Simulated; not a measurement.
# Ga4Se4, a composed functional: a self-consistent calculation at fixed positions

Program: an electronic-structure code (development build), plane waves with its own PAW datasets. The cell matches entry 9008968 of the Crystallography Open Database, at 1.016 times its volume per atom.

## Input

Lengths are in Å, energies in eV and positions fractional. Keys for the starting density, mixing and convergence are left out.

```yaml
crystal:
  lattice:
    - [3.761591, 0.0, 0.0]
    - [-1.880796, 3.257637, 0.0]
    - [0.0, 0.0, 16.002344]
  atoms:
    - { symbol: Ga, position: [0.33333, 0.66667, 0.177] }
    - { symbol: Ga, position: [0.66666, 0.33333, 0.677] }
    - { symbol: Ga, position: [0.33333, 0.66667, 0.323] }
    - { symbol: Ga, position: [0.66667, 0.33334, 0.823] }
    - { symbol: Se, position: [0.33333, 0.66667, 0.6] }
    - { symbol: Se, position: [0.66666, 0.33333, 0.1] }
    - { symbol: Se, position: [0.33333, 0.66667, 0.9] }
    - { symbol: Se, position: [0.66667, 0.33334, 0.4] }
kpoints:
  mp_grid: { grid: [6, 6, 2], shift: [0.0, 0.0, 0.0] }
magnetization:
  spin_polarized: false
scf:
  occupations: { method: gaussian, width: 0.0116 }
  lower_state_search: "off"
hamiltonian:
  pseudopotentials: { kind: paw }
  xc: { exchange: { rpw86: 0.55, rpbe: 0.45 }, correlation: lyp }
basis:
  ecutwfc: 420
```

## Result

- Free energy: -37174.8181 eV per cell, -4646.8523 eV per atom (its zero depends on the PAW datasets)
- Energy extrapolated to zero smearing: -37174.8181 eV per cell
- Valence electrons: 116
- k-points at the start of the run: 14
- Spin: not polarised

Electrons near each atom are the smooth valence density's integral over a sphere (radii in Å: Ga 1.40, Se 1.40). The spheres may overlap, only waves up to 11 Å⁻¹ are summed, and the values aren't ionic charges.

| Atom | Electrons |
|---|---|
| Ga 1 | 12.17 |
| Ga 2 | 12.17 |
| Ga 3 | 12.17 |
| Ga 4 | 12.17 |
| Se 5 | 15.08 |
| Se 6 | 15.08 |
| Se 7 | 15.08 |
| Se 8 | 15.08 |

Long-wave Fourier components of the smooth valence density, as its integral over the cell times exp(-iG·r), in electrons:

| h k l | d, Å | Re | Im |
|---|---|---|---|
| 0 0 2 | 8.001 | -10.9 | 0.00 |
| 0 0 4 | 4.001 | -51.7 | 0.00 |
| 0 1 0 | 3.258 | -42.1 | 0.00 |
| 1 0 0 | 3.258 | -42.1 | 0.00 |
| 1 -1 0 | 3.258 | -42.1 | 0.00 |
| 0 1 1 | 3.192 | 6.02 | 0.00 |
| 0 1 -1 | 3.192 | -6.02 | 0.00 |
| 1 0 1 | 3.192 | -6.02 | 0.00 |
| 1 0 -1 | 3.192 | 6.02 | 0.00 |
| 1 -1 1 | 3.192 | 6.02 | 0.00 |
| 1 -1 -1 | 3.192 | -6.02 | 0.00 |
| 0 1 2 | 3.017 | 4.46 | 0.00 |
| 0 1 -2 | 3.017 | 4.46 | 0.00 |
| 1 0 2 | 3.017 | 4.46 | 0.00 |

This state isn't known to be the ground state.
